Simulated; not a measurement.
# LaHg, a composed functional: a self-consistent calculation at fixed positions

Program: an electronic-structure code (development build), plane waves with its own PAW datasets. The cell is a known structure type with other elements put in, then strained and with its atoms displaced. It was generated, and needn't be a real material.

## Input

Lengths are in Å, energies in eV and positions fractional. Keys for the starting density, mixing and convergence are left out.

```yaml
crystal:
  lattice:
    - [3.968135, -0.020917, -0.166626]
    - [-0.020917, 4.01833, -0.032285]
    - [-0.166626, -0.032285, 3.96574]
  atoms:
    - { symbol: La, position: [0.433733, 0.437187, 0.461195] }
    - { symbol: Hg, position: [0.967089, 0.026376, 0.043154] }
kpoints:
  mp_grid: { grid: [3, 3, 3], shift: [0, 0, 0] }
magnetization:
  spin_polarized: false
scf:
  occupations: { method: fermi_dirac, width: 0.0777 }
hamiltonian:
  pseudopotentials: { kind: paw }
  xc: { exchange: pbe, correlation: pbe, exx: { coeff: 0.101 } }
basis:
  ecutwfc: 420
```

## Result

The hybrid ran on the mesh above. Its free energy and density were then corrected to a 5×5×5 mesh, by adding the change that a PBE run showed between the two meshes.

- Free energy: -20065.7121 eV per cell, -10032.8560 eV per atom (its zero depends on the PAW datasets)
- Valence electrons: 31
- k-points at the start of the run: 14
- Spin: not polarised

Electrons near each atom are the smooth valence density's integral over a sphere (radii in Å: La 1.40, Hg 1.40). The spheres may overlap, only waves up to 11 Å⁻¹ are summed, and the values aren't ionic charges.

| Atom | Electrons |
|---|---|
| La 1 | 8.17 |
| Hg 2 | 18.66 |

Long-wave Fourier components of the smooth valence density, as its integral over the cell times exp(-iG·r), in electrons:

| h k l | d, Å | Re | Im |
|---|---|---|---|
| 0 1 0 | 4.018 | 9.59 | -4.82 |
| 1 0 0 | 3.958 | 9.48 | 0.73 |
| 0 0 1 | 3.955 | 8.93 | -5.48 |
| 1 0 -1 | 2.923 | 14.5 | 6.25 |
| 0 1 -1 | 2.842 | 15.3 | 1.79 |
| 1 -1 0 | 2.836 | 14.6 | 4.39 |
| 1 1 0 | 2.803 | 14.1 | 2.97 |
| 0 1 1 | 2.795 | 13.4 | -2.93 |
| 1 0 1 | 2.687 | 13.8 | 1.22 |
| 1 1 -1 | 2.368 | 7.17 | 1.64 |
| 1 -1 -1 | 2.359 | 5.32 | 6.37 |
| 1 -1 1 | 2.254 | 6.99 | 0.34 |
| 1 1 1 | 2.214 | 7.63 | -3.86 |
| 0 2 0 | 2.009 | 8.36 | -1.52 |

This state isn't known to be the ground state.
